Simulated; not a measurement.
# LuF, r2SCAN: a self-consistent calculation at fixed positions

Program: an electronic-structure code (development build), plane waves with its own PAW datasets. The cell is a known structure type with other elements put in, then strained and with its atoms displaced. It was generated, and needn't be a real material.

## Input

Lengths are in Å, energies in eV and positions fractional. Keys for the starting density, mixing and convergence are left out.

```yaml
crystal:
  lattice:
    - [0.042108, 2.707494, 2.675772]
    - [2.667875, 0.000605, 2.717275]
    - [2.664452, 2.745574, 0.004028]
  atoms:
    - { symbol: Lu, position: [0.002656, 0.959232, 0.012017] }
    - { symbol: F, position: [0.536565, 0.406648, 0.525257] }
kpoints:
  mp_grid: { grid: [6, 6, 6], shift: [0.0, 0.0, 0.0] }
magnetization:
  spin_polarized: false
scf:
  occupations: { method: tetrahedron }
  lower_state_search: "off"
hamiltonian:
  pseudopotentials: { kind: paw }
  xc: r2scan
basis:
  ecutwfc: 500
```

## Result

- Free energy: -15554.1271 eV per cell, -7777.0635 eV per atom (its zero depends on the PAW datasets)
- Valence electrons: 32
- k-points at the start of the run: 112
- Spin: not polarised

Electrons near each atom are the smooth valence density's integral over a sphere (radii in Å: Lu 1.40, F 0.96). The spheres may overlap, only waves up to 11 Å⁻¹ are summed, and the values aren't ionic charges.

| Atom | Electrons |
|---|---|
| Lu 1 | 22.69 |
| F 2 | 6.70 |

Long-wave Fourier components of the smooth valence density, as its integral over the cell times exp(-iG·r), in electrons:

| h k l | d, Å | Re | Im |
|---|---|---|---|
| 1 1 1 | 3.122 | 11.9 | 1.76 |
| 0 1 0 | 3.121 | 12.3 | 1.35 |
| 0 0 1 | 3.115 | 12.0 | -0.44 |
| 1 0 0 | 3.057 | 11.9 | 0.98 |
| 1 0 1 | 2.726 | 20.8 | -3.43 |
| 1 1 0 | 2.694 | 20.3 | 5.58 |
| 0 1 1 | 2.645 | 20.2 | 4.95 |
| 0 1 -1 | 1.930 | 14.4 | 6.59 |
| 1 1 2 | 1.912 | 15.8 | 1.22 |
| 1 2 1 | 1.904 | 13.6 | 7.57 |
| 2 1 1 | 1.903 | 15.6 | 1.64 |
| 1 -1 0 | 1.884 | 14.0 | -5.91 |
| 1 0 -1 | 1.871 | 15.4 | 0.42 |
| 1 0 2 | 1.648 | 7.16 | -0.06 |

This state isn't known to be the ground state.
